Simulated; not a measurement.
# NaSb, r2SCAN: a self-consistent calculation at fixed positions

Program: an electronic-structure code (development build), plane waves with its own PAW datasets. The cell is a known structure type with other elements put in, at an estimated volume. It was generated, and needn't be a real material.

## Input

Lengths are in Å, energies in eV and positions fractional. Keys for the starting density, mixing and convergence are left out.

```yaml
crystal:
  lattice:
    - [0.0, 2.998614, 2.998614]
    - [2.998614, 0.0, 2.998614]
    - [2.998614, 2.998614, 0.0]
  atoms:
    - { symbol: Na, position: [0.0, 0.0, 0.0] }
    - { symbol: Sb, position: [0.5, 0.5, 0.5] }
kpoints:
  mp_grid: { grid: [5, 5, 5], shift: [0.0, 0.0, 0.0] }
magnetization:
  spin_polarized: false
scf:
  occupations: { method: fermi_dirac, width: 0.0752 }
  lower_state_search: "off"
hamiltonian:
  pseudopotentials: { kind: paw }
  xc: r2scan
basis:
  ecutwfc: 500
```

## Result

- Free energy: -7987.3025 eV per cell, -3993.6513 eV per atom (its zero depends on the PAW datasets)
- Energy extrapolated to zero smearing: -7987.2808 eV per cell
- Valence electrons: 24
- k-points at the start of the run: 10
- Spin: not polarised

Electrons near each atom are the smooth valence density's integral over a sphere (radii in Å: Na 1.40, Sb 1.40). The spheres may overlap, only waves up to 11 Å⁻¹ are summed, and the values aren't ionic charges.

| Atom | Electrons |
|---|---|
| Na 1 | 8.41 |
| Sb 2 | 13.00 |

Long-wave Fourier components of the smooth valence density, as its integral over the cell times exp(-iG·r), in electrons:

| h k l | d, Å | Re | Im |
|---|---|---|---|
| 0 0 1 | 3.462 | -2.85 | 0.00 |
| 0 1 0 | 3.462 | -2.85 | 0.00 |
| 1 0 0 | 3.462 | -2.85 | 0.00 |
| 1 1 1 | 3.462 | -2.85 | 0.00 |
| 0 1 1 | 2.999 | 15.4 | 0.00 |
| 1 0 1 | 2.999 | 15.4 | 0.00 |
| 1 1 0 | 2.999 | 15.4 | 0.00 |
| 0 1 -1 | 2.120 | 11.8 | 0.00 |
| 1 0 -1 | 2.120 | 11.8 | 0.00 |
| 1 1 2 | 2.120 | 11.8 | 0.00 |
| 1 2 1 | 2.120 | 11.8 | 0.00 |
| 1 -1 0 | 2.120 | 11.8 | 0.00 |
| 2 1 1 | 2.120 | 11.8 | 0.00 |
| 0 1 2 | 1.808 | -0.23 | 0.00 |

This state isn't known to be the ground state.
